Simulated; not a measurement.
# Cs2Se6Y2Tl2, a composed functional: a self-consistent calculation at fixed positions

Program: an electronic-structure code (development build), plane waves with its own PAW datasets. The cell is a known structure type with other elements put in, then strained and with its atoms displaced. It was generated, and needn't be a real material.

## Input

Lengths are in Å, energies in eV and positions fractional. Keys for the starting density, mixing and convergence are left out.

```yaml
crystal:
  lattice:
    - [4.286165, -0.000137, -0.002559]
    - [2.143345, -8.204185, -0.005308]
    - [0.006753, -0.005567, -11.328349]
  atoms:
    - { symbol: Cs, position: [0.752648, 0.51082, 0.767925] }
    - { symbol: Cs, position: [0.296737, 0.47618, 0.239787] }
    - { symbol: Se, position: [0.33989, 0.227174, 0.948204] }
    - { symbol: Se, position: [0.616244, 0.778452, 0.428904] }
    - { symbol: Se, position: [0.683665, 0.741273, 0.06645] }
    - { symbol: Se, position: [0.389406, 0.260499, 0.564006] }
    - { symbol: "Y", position: [0.011898, 0.013865, 0.0007] }
    - { symbol: "Y", position: [0.003294, 0.010408, 0.502159] }
    - { symbol: Se, position: [0.096832, 0.868574, 0.752263] }
    - { symbol: Se, position: [0.9365, 0.110786, 0.248692] }
    - { symbol: Tl, position: [0.392293, 0.103056, 0.760809] }
    - { symbol: Tl, position: [0.522162, 0.914175, 0.246452] }
kpoints:
  mp_grid: { grid: [4, 3, 2], shift: [0.0, 0.0, 0.0] }
magnetization:
  spin_polarized: false
scf:
  occupations: { method: fermi_dirac }
  lower_state_search: "off"
hamiltonian:
  pseudopotentials: { kind: paw }
  xc: { exchange: { slater: 0.68, rpw86: 0.32 }, correlation: lyp }
basis:
  ecutwfc: 420
```

## Result

- Free energy: -73334.1929 eV per cell, -6111.1827 eV per atom (its zero depends on the PAW datasets)
- Energy extrapolated to zero smearing: -73334.0885 eV per cell
- Valence electrons: 162
- k-points at the start of the run: 14
- Spin: not polarised

Electrons near each atom are the smooth valence density's integral over a sphere (radii in Å: Cs 1.40, Se 1.40, Y 1.40, Tl 1.40). The spheres may overlap, only waves up to 11 Å⁻¹ are summed, and the values aren't ionic charges.

| Atom | Electrons |
|---|---|
| Cs 1 | 6.65 |
| Cs 2 | 6.65 |
| Se 3 | 15.25 |
| Se 4 | 15.16 |
| Se 5 | 15.02 |
| Se 6 | 15.00 |
| Y 7 | 8.81 |
| Y 8 | 8.71 |
| Se 9 | 15.00 |
| Se 10 | 15.08 |
| Tl 11 | 11.59 |
| Tl 12 | 11.62 |

Long-wave Fourier components of the smooth valence density, as its integral over the cell times exp(-iG·r), in electrons:

| h k l | d, Å | Re | Im |
|---|---|---|---|
| 0 0 1 | 11.328 | 3.50 | -1.92 |
| 0 1 0 | 8.204 | 48.5 | -1.75 |
| 0 1 1 | 6.648 | 12.9 | -2.72 |
| 0 1 -1 | 6.641 | -13.6 | 2.13 |
| 0 0 2 | 5.664 | -5.25 | 0.26 |
| 0 1 2 | 4.663 | -9.48 | 0.46 |
| 0 1 -2 | 4.659 | -6.27 | -7.95 |
| 1 1 0 | 4.147 | -19.4 | -4.59 |
| 1 0 0 | 4.147 | -12.6 | -6.03 |
| 0 2 0 | 4.102 | -19.1 | -0.77 |
| 1 1 1 | 3.896 | -17.8 | -2.69 |
| 1 0 1 | 3.895 | 30.6 | 1.87 |
| 1 0 -1 | 3.893 | -18.9 | -2.39 |
| 1 1 -1 | 3.893 | 5.99 | -4.49 |

This state isn't known to be the ground state.
